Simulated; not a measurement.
# AgPbLi2, r2SCAN: a self-consistent calculation at fixed positions

Program: an electronic-structure code (development build), plane waves with its own PAW datasets. The cell is a known structure type with other elements put in, at an estimated volume. It was generated, and needn't be a real material.

## Input

Lengths are in Å, energies in eV and positions fractional. Keys for the starting density, mixing and convergence are left out.

```yaml
crystal:
  lattice:
    - [0.0, 3.397947, 3.397947]
    - [3.397947, 0.0, 3.397947]
    - [3.397947, 3.397947, 0.0]
  atoms:
    - { symbol: Ag, position: [0.75, 0.75, 0.75] }
    - { symbol: Pb, position: [0.0, 0.0, 0.0] }
    - { symbol: Li, position: [0.5, 0.5, 0.5] }
    - { symbol: Li, position: [0.25, 0.25, 0.25] }
kpoints:
  mp_grid: { grid: [5, 5, 5], shift: [0.0, 0.0, 0.0] }
magnetization:
  spin_polarized: false
scf:
  occupations: { method: fermi_dirac, width: 0.1466 }
  lower_state_search: "off"
hamiltonian:
  pseudopotentials: { kind: paw }
  xc: r2scan
basis:
  ecutwfc: 500
```

## Result

- Free energy: -19936.3256 eV per cell, -4984.0814 eV per atom (its zero depends on the PAW datasets)
- Energy extrapolated to zero smearing: -19936.2939 eV per cell
- Valence electrons: 39
- k-points at the start of the run: 10
- Spin: not polarised

Electrons near each atom are the smooth valence density's integral over a sphere (radii in Å: Ag 1.40, Pb 1.40, Li 1.40). The spheres may overlap, only waves up to 11 Å⁻¹ are summed, and the values aren't ionic charges.

| Atom | Electrons |
|---|---|
| Ag 1 | 18.06 |
| Pb 2 | 12.11 |
| Li 3 | 2.52 |
| Li 4 | 2.58 |

Long-wave Fourier components of the smooth valence density, as the integral over the cell of the density times exp(-iG·r), in electrons:

| h k l | d, Å | Re | Im |
|---|---|---|---|
| 0 0 1 | 3.924 | 7.40 | 12.7 |
| 0 1 0 | 3.924 | 7.40 | 12.7 |
| 1 0 0 | 3.924 | 7.40 | 12.7 |
| 1 1 1 | 3.924 | 7.40 | -12.7 |
| 0 1 1 | 3.398 | -5.27 | 0.00 |
| 1 0 1 | 3.398 | -5.27 | 0.00 |
| 1 1 0 | 3.398 | -5.27 | 0.00 |
| 1 2 1 | 2.403 | 19.3 | 0.00 |
| 2 1 1 | 2.403 | 19.3 | 0.00 |
| 0 1 -1 | 2.403 | 19.3 | 0.00 |
| 1 0 -1 | 2.403 | 19.3 | 0.00 |
| 1 1 2 | 2.403 | 19.3 | 0.00 |
| 1 -1 0 | 2.403 | 19.3 | 0.00 |
| 0 1 2 | 2.049 | 2.91 | -7.11 |

This state isn't known to be the ground state.
